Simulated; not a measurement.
# CoLaF6, a composed functional: a self-consistent calculation at fixed positions

Program: an electronic-structure code (development build), plane waves with its own PAW datasets. The cell is disordered. It was generated, and needn't be a real material.

## Input

Lengths are in Å, energies in eV and positions fractional. Keys for the starting density, mixing and convergence are left out.

```yaml
crystal:
  lattice:
    - [5.375253, -1.177168, -0.54611]
    - [-0.125577, 5.925296, -0.399986]
    - [-1.244582, -1.20989, 5.142448]
  atoms:
    - { symbol: Co, position: [0.636734, 0.021024, 0.908261] }
    - { symbol: La, position: [0.124646, 0.282461, 0.622772] }
    - { symbol: F, position: [0.727699, 0.514623, 0.032176] }
    - { symbol: F, position: [0.051903, 0.706189, 0.386064] }
    - { symbol: F, position: [0.635529, 0.776213, 0.29868] }
    - { symbol: F, position: [0.647954, 0.613759, 0.58769] }
    - { symbol: F, position: [0.04252, 0.811034, 0.810296] }
    - { symbol: F, position: [0.34064, 0.924002, 0.184347] }
kpoints:
  mp_grid: { grid: [4, 4, 4], shift: [0.0, 0.0, 0.0] }
magnetization:
  spin_polarized: false
scf:
  occupations: { method: fermi_dirac }
  lower_state_search: "off"
hamiltonian:
  pseudopotentials: { kind: paw }
  xc: { exchange: r2scan, correlation: pbe }
basis:
  ecutwfc: 500
```

## Result

- Free energy: -16238.8309 eV per cell, -2029.8539 eV per atom (its zero depends on the PAW datasets)
- Energy extrapolated to zero smearing: -16238.6140 eV per cell
- Valence electrons: 70
- k-points at the start of the run: 36
- Spin: not polarised

Electrons near each atom are the smooth valence density's integral over a sphere (radii in Å: Co 1.39, La 1.40, F 0.96). The spheres may overlap, only waves up to 11 Å⁻¹ are summed, and the values aren't ionic charges.

| Atom | Electrons |
|---|---|
| Co 1 | 15.54 |
| La 2 | 7.78 |
| F 3 | 6.54 |
| F 4 | 6.56 |
| F 5 | 6.51 |
| F 6 | 6.57 |
| F 7 | 6.54 |
| F 8 | 6.53 |

Long-wave Fourier components of the smooth valence density, as its integral over the cell times exp(-iG·r), in electrons:

| h k l | d, Å | Re | Im |
|---|---|---|---|
| 0 1 0 | 5.388 | 9.46 | 18.1 |
| 1 0 0 | 5.034 | -5.06 | 13.7 |
| 0 0 1 | 4.867 | 6.47 | 4.36 |
| 0 1 -1 | 4.525 | 4.47 | -6.24 |
| 1 -1 0 | 4.480 | -4.08 | -2.81 |
| 1 0 -1 | 4.359 | -6.45 | 6.56 |
| 1 1 -1 | 3.464 | 10.7 | 5.03 |
| 1 -1 -1 | 3.318 | -9.87 | -4.02 |
| 1 -1 1 | 3.274 | -17.7 | 2.06 |
| 1 1 0 | 3.194 | -12.1 | -1.27 |
| 0 1 1 | 3.094 | 21.1 | -1.31 |
| 1 0 1 | 3.005 | -13.4 | 12.9 |
| 0 2 -1 | 2.835 | 17.7 | -0.36 |
| 1 -2 0 | 2.783 | -28.0 | 9.26 |

This state isn't known to be the ground state.
